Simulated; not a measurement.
# P4Si2, r2SCAN: a self-consistent calculation at fixed positions

Program: an electronic-structure code (development build), plane waves with its own PAW datasets. The cell is a known structure type with other elements put in, at an estimated volume. It was generated, and needn't be a real material.

## Input

Lengths are in Å, energies in eV and positions fractional. Keys for the starting density, mixing and convergence are left out.

```yaml
crystal:
  lattice:
    - [4.495638, 0.0, 0.0]
    - [-2.247819, 3.89334, 0.0]
    - [0.0, 0.0, 5.507229]
  atoms:
    - { symbol: P, position: [0.3333, 0.6667, 0.75] }
    - { symbol: P, position: [0.6666, 0.3333, 0.25] }
    - { symbol: Si, position: [0.3333, 0.6667, 0.25] }
    - { symbol: Si, position: [0.6666, 0.3333, 0.75] }
    - { symbol: P, position: [0.0, 0.0, 0.0] }
    - { symbol: P, position: [0.0, 0.0, 0.5] }
kpoints:
  mp_grid: { grid: [5, 5, 3], shift: [0.0, 0.0, 0.5] }
magnetization:
  spin_polarized: false
scf:
  occupations: { method: fermi_dirac, width: 0.0184 }
  lower_state_search: "off"
hamiltonian:
  pseudopotentials: { kind: paw }
  xc: r2scan
total_charge: -1
basis:
  ecutwfc: 500
```

## Result

- Free energy: -4300.3736 eV per cell, -716.7289 eV per atom (its zero depends on the PAW datasets)
- Energy extrapolated to zero smearing: -4300.3710 eV per cell
- Valence electrons: 29
- k-points at the start of the run: 18
- Spin: not polarised

Electrons near each atom are the smooth valence density's integral over a sphere (radii in Å: P 1.39, Si 1.40). The spheres may overlap, only waves up to 11 Å⁻¹ are summed, and the values aren't ionic charges.

| Atom | Electrons |
|---|---|
| P 1 | 4.49 |
| P 2 | 4.49 |
| Si 3 | 3.22 |
| Si 4 | 3.22 |
| P 5 | 4.36 |
| P 6 | 4.36 |

Long-wave Fourier components of the smooth valence density, as its integral over the cell times exp(-iG·r), in electrons:

| h k l | d, Å | Re | Im |
|---|---|---|---|
| 0 1 0 | 3.893 | 0.86 | 0.00 |
| 1 0 0 | 3.893 | 0.86 | 0.00 |
| 1 -1 0 | 3.893 | 0.86 | 0.00 |
| 0 1 1 | 3.179 | -1.33 | 0.00 |
| 0 1 -1 | 3.179 | 1.33 | 0.00 |
| 1 0 1 | 3.179 | 1.33 | 0.00 |
| 1 0 -1 | 3.179 | -1.33 | 0.00 |
| 1 -1 1 | 3.179 | -1.33 | 0.00 |
| 1 -1 -1 | 3.179 | 1.33 | 0.00 |
| 0 0 2 | 2.754 | -1.43 | 0.00 |
| 0 1 2 | 2.248 | 2.17 | 0.00 |
| 0 1 -2 | 2.248 | 2.17 | 0.00 |
| 1 0 2 | 2.248 | 2.17 | 0.00 |
| 1 0 -2 | 2.248 | 2.17 | 0.00 |

This state isn't known to be the ground state.
